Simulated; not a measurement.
# GdB2Rb, PBE: a self-consistent calculation at fixed positions

Program: an electronic-structure code (development build), plane waves with its own PAW datasets. The cell is a known structure type with other elements put in, then strained and with its atoms displaced. It was generated, and needn't be a real material.

## Input

Lengths are in Å, energies in eV and positions fractional. Keys for the starting density, mixing and convergence are left out.

```yaml
crystal:
  lattice:
    - [1.854234, 3.289746, -0.049517]
    - [-1.855816, 3.29066, -0.093823]
    - [-1.773001, 0.943487, 6.789729]
  atoms:
    - { symbol: Gd, position: [0.512496, 0.023978, 0.493921] }
    - { symbol: B, position: [0.274432, 0.456929, 0.708083] }
    - { symbol: B, position: [0.750499, 0.437214, 0.298553] }
    - { symbol: Rb, position: [0.025681, 0.983308, 0.98716] }
kpoints:
  mp_grid: { grid: [6, 6, 3], shift: [0.5, 0.0, 0.0] }
magnetization:
  spin_polarized: true
scf:
  occupations: { method: fermi_dirac }
hamiltonian:
  pseudopotentials: { kind: paw }
  xc: pbe
basis:
  ecutwfc: 420
```

## Result

- Free energy: -12905.7574 eV per cell, -3226.4394 eV per atom (its zero depends on the PAW datasets)
- Energy extrapolated to zero smearing: -12905.6900 eV per cell
- Valence electrons: 33
- k-points at the start of the run: 54
- Spin: collinear
- Total spin moment of the cell: about 8.1 μB

Electrons near each atom are the smooth valence density's integral over a sphere (radii in Å: Gd 1.40, B 1.15, Rb 1.40). The spheres may overlap, only waves up to 11 Å⁻¹ are summed, and the values aren't ionic charges. The spin moments are the program's own, from other spheres that don't overlap.

| Atom | Electrons | Spin moment, μB |
|---|---|---|
| Gd 1 | 15.95 | 6.89 |
| B 2 | 2.43 | 0.20 |
| B 3 | 2.42 | 0.21 |
| Rb 4 | 7.56 | 0.02 |

Long-wave Fourier components of the smooth valence density, as its integral over the cell times exp(-iG·r), in electrons:

| h k l | d, Å | Re | Im |
|---|---|---|---|
| 0 0 1 | 6.829 | -9.88 | 0.03 |
| 0 0 2 | 3.415 | 13.5 | 1.77 |
| 1 1 0 | 3.269 | -5.79 | 2.42 |
| 1 0 0 | 3.191 | -6.66 | 0.15 |
| 0 1 1 | 3.170 | -5.71 | 2.28 |
| 0 1 0 | 3.119 | 12.3 | -2.13 |
| 1 1 1 | 3.091 | 12.1 | -2.62 |
| 1 0 -1 | 3.082 | 12.2 | -2.12 |
| 1 1 -1 | 2.824 | 15.4 | -2.45 |
| 1 0 1 | 2.732 | 15.3 | -0.92 |
| 0 1 2 | 2.681 | 14.5 | 0.83 |
| 0 1 -1 | 2.591 | -4.91 | 1.99 |
| 1 0 -2 | 2.538 | -4.52 | 0.31 |
| 1 1 2 | 2.511 | -4.72 | 1.78 |

This state isn't known to be the ground state.
